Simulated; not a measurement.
# AgLa, PBE: a self-consistent calculation at fixed positions

Program: an electronic-structure code (development build), plane waves with its own PAW datasets. The cell matches entry 1509429 of the Crystallography Open Database, at 0.957 times its volume per atom.

## Input

Lengths are in Å, energies in eV and positions fractional. Keys for the starting density, mixing and convergence are left out.

```yaml
crystal:
  lattice:
    - [3.757929, 0.0, 0.0]
    - [0.0, 3.757929, 0.0]
    - [0.0, 0.0, 3.757929]
  atoms:
    - { symbol: Ag, position: [0.0, 0.0, 0.0] }
    - { symbol: La, position: [0.5, 0.5, 0.5] }
kpoints:
  mp_grid: { grid: [5, 5, 5], shift: [0.0, 0.0, 0.0] }
magnetization:
  spin_polarized: false
scf:
  occupations: { method: fermi_dirac }
  lower_state_search: "off"
hamiltonian:
  pseudopotentials: { kind: paw }
  xc: pbe
basis:
  ecutwfc: 420
```

## Result

- Free energy: -13841.1742 eV per cell, -6920.5871 eV per atom (its zero depends on the PAW datasets)
- Energy extrapolated to zero smearing: -13841.1347 eV per cell
- Valence electrons: 30
- k-points at the start of the run: 10
- Spin: not polarised

Electrons near each atom are the smooth valence density's integral over a sphere (radii in Å: Ag 1.40, La 1.40). The spheres may overlap, only waves up to 11 Å⁻¹ are summed, and the values aren't ionic charges.

| Atom | Electrons |
|---|---|
| Ag 1 | 18.12 |
| La 2 | 8.21 |

Long-wave Fourier components of the smooth valence density, as its integral over the cell times exp(-iG·r), in electrons:

| h k l | d, Å | Re | Im |
|---|---|---|---|
| 0 0 1 | 3.758 | 9.04 | 0.00 |
| 0 1 0 | 3.758 | 9.04 | 0.00 |
| 1 0 0 | 3.758 | 9.04 | 0.00 |
| 0 1 1 | 2.657 | 14.6 | 0.00 |
| 0 1 -1 | 2.657 | 14.6 | 0.00 |
| 1 0 1 | 2.657 | 14.6 | 0.00 |
| 1 0 -1 | 2.657 | 14.6 | 0.00 |
| 1 1 0 | 2.657 | 14.6 | 0.00 |
| 1 -1 0 | 2.657 | 14.6 | 0.00 |
| 1 1 1 | 2.170 | 7.21 | 0.00 |
| 1 1 -1 | 2.170 | 7.21 | 0.00 |
| 1 -1 1 | 2.170 | 7.21 | 0.00 |
| 1 -1 -1 | 2.170 | 7.21 | 0.00 |
| 0 0 2 | 1.879 | 8.66 | 0.00 |

This state isn't known to be the ground state.
